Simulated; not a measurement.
# SbAg3, r2SCAN: a self-consistent calculation at fixed positions

Program: an electronic-structure code (development build), plane waves with its own PAW datasets. The cell is a slab in vacuum. It was generated, and needn't be a real material.

## Input

Lengths are in Å, energies in eV and positions fractional. Keys for the starting density, mixing and convergence are left out.

```yaml
crystal:
  lattice:
    - [2.955886, 0.0, 0.0]
    - [-0.083343, -4.762462, 0.0]
    - [0.0, 0.0, 17.336329]
  atoms:
    - { symbol: Sb, position: [0.041882, 0.978705, 0.054244] }
    - { symbol: Ag, position: [0.562479, 0.021517, 0.202014] }
    - { symbol: Ag, position: [0.904613, 0.525283, 0.247362] }
    - { symbol: Ag, position: [0.572636, 0.513198, 0.113304] }
kpoints:
  mp_grid: { grid: [6, 4, 1], shift: [0.0, 0.5, 0.0] }
magnetization:
  spin_polarized: false
scf:
  occupations: { method: gaussian, width: 0.1682 }
  lower_state_search: "off"
hamiltonian:
  pseudopotentials: { kind: paw }
  xc: r2scan
basis:
  ecutwfc: 500
```

## Result

- Free energy: -29309.2040 eV per cell, -7327.3010 eV per atom (its zero depends on the PAW datasets)
- Energy extrapolated to zero smearing: -29309.1894 eV per cell
- Valence electrons: 72
- k-points at the start of the run: 12
- Spin: not polarised

Electrons near each atom are the smooth valence density's integral over a sphere (radii in Å: Sb 1.40, Ag 1.40). The spheres may overlap, only waves up to 11 Å⁻¹ are summed, and the values aren't ionic charges.

| Atom | Electrons |
|---|---|
| Sb 1 | 13.09 |
| Ag 2 | 18.10 |
| Ag 3 | 18.09 |
| Ag 4 | 18.17 |

Long-wave Fourier components of the smooth valence density, as its integral over the cell times exp(-iG·r), in electrons:

| h k l | d, Å | Re | Im |
|---|---|---|---|
| 0 0 1 | 17.336 | 33.9 | -53.8 |
| 0 0 2 | 8.668 | -19.4 | -37.3 |
| 0 0 3 | 5.779 | -16.5 | 2.19 |
| 0 1 0 | 4.763 | -4.12 | 3.26 |
| 0 1 1 | 4.592 | 5.12 | 8.88 |
| 0 1 -1 | 4.592 | 1.46 | -5.17 |
| 0 0 4 | 4.334 | 8.47 | -0.04 |
| 0 1 2 | 4.174 | 9.98 | 0.69 |
| 0 1 -2 | 4.174 | 7.77 | 0.54 |
| 0 1 3 | 3.675 | 3.68 | -0.55 |
| 0 1 -3 | 3.675 | 1.46 | 3.48 |
| 0 0 5 | 3.467 | 1.07 | -18.9 |
| 0 1 4 | 3.205 | 9.18 | 6.70 |
| 0 1 -4 | 3.205 | 3.06 | -5.40 |

This state isn't known to be the ground state.
